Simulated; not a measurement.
# Se2O8H4, a composed functional: a self-consistent calculation at fixed positions

Program: an electronic-structure code (development build), plane waves with its own PAW datasets. The cell is a known structure type with other elements put in, at an estimated volume. It was generated, and needn't be a real material.

## Input

Lengths are in Å, energies in eV and positions fractional. Keys for the starting density, mixing and convergence are left out.

```yaml
crystal:
  lattice:
    - [0.0, 4.785007, 0.0]
    - [4.16803, -2.392503, 0.0]
    - [-0.985787, 2.392503, -8.124301]
  atoms:
    - { symbol: Se, position: [0.0745, 0.75, 0.75] }
    - { symbol: Se, position: [0.9255, 0.25, 0.25] }
    - { symbol: O, position: [0.75852, 0.50352, 0.82208] }
    - { symbol: O, position: [0.07708, 0.99648, 0.67792] }
    - { symbol: O, position: [0.24148, 0.49648, 0.17792] }
    - { symbol: O, position: [0.92292, 0.00352, 0.32208] }
    - { symbol: O, position: [0.2825, 0.9076, 0.8892] }
    - { symbol: O, position: [0.2641, 0.5924, 0.6108] }
    - { symbol: O, position: [0.7175, 0.0924, 0.1108] }
    - { symbol: O, position: [0.7359, 0.4076, 0.3892] }
    - { symbol: H, position: [0.478419, 0.114689, 0.863773] }
    - { symbol: H, position: [0.227503, 0.385311, 0.636227] }
    - { symbol: H, position: [0.521581, 0.885311, 0.136227] }
    - { symbol: H, position: [0.772497, 0.614689, 0.363773] }
kpoints:
  mp_grid: { grid: [5, 4, 3], shift: [0.5, 0.5, 0.5] }
magnetization:
  spin_polarized: false
scf:
  occupations: { method: fermi_dirac }
  lower_state_search: "off"
hamiltonian:
  pseudopotentials: { kind: paw }
  xc: { exchange: { b88: 0.64, rpw86: 0.36 }, correlation: lyp }
basis:
  ecutwfc: 420
```

## Result

- Free energy: -15590.0722 eV per cell, -1113.5766 eV per atom (its zero depends on the PAW datasets)
- Energy extrapolated to zero smearing: -15590.0722 eV per cell
- Valence electrons: 84
- k-points at the start of the run: 30
- Spin: not polarised

Electrons near each atom are the smooth valence density's integral over a sphere (radii in Å: Se 1.40, O 0.95, H 0.66). The spheres may overlap, only waves up to 11 Å⁻¹ are summed, and the values aren't ionic charges.

| Atom | Electrons |
|---|---|
| Se 1 | 20.94 |
| Se 2 | 20.94 |
| O 3 | 6.14 |
| O 4 | 6.14 |
| O 5 | 6.14 |
| O 6 | 6.14 |
| O 7 | 6.11 |
| O 8 | 6.11 |
| O 9 | 6.11 |
| O 10 | 6.11 |
| H 11 | 0.98 |
| H 12 | 0.98 |
| H 13 | 0.98 |
| H 14 | 0.98 |

Long-wave Fourier components of the smooth valence density, as its integral over the cell times exp(-iG·r), in electrons:

| h k l | d, Å | Re | Im |
|---|---|---|---|
| 1 0 0 | 4.073 | 27.5 | 0.00 |
| 1 -1 1 | 4.073 | 27.5 | 0.00 |
| 0 0 2 | 4.062 | -33.8 | 0.00 |
| 1 0 1 | 3.957 | 14.3 | 0.00 |
| 1 -1 0 | 3.957 | -14.3 | 0.00 |
| 0 1 -1 | 3.881 | 35.5 | 0.00 |
| 0 1 1 | 3.520 | -24.1 | 0.00 |
| 1 0 -1 | 3.390 | -23.6 | 0.00 |
| 1 -1 2 | 3.390 | 23.6 | 0.00 |
| 1 0 2 | 3.199 | -37.0 | 0.00 |
| 1 -1 -1 | 3.199 | -37.0 | 0.00 |
| 1 0 -2 | 2.635 | -12.1 | 0.00 |
| 1 -1 3 | 2.635 | -12.1 | 0.00 |
| 1 0 3 | 2.485 | 14.0 | 0.00 |

This state isn't known to be the ground state.
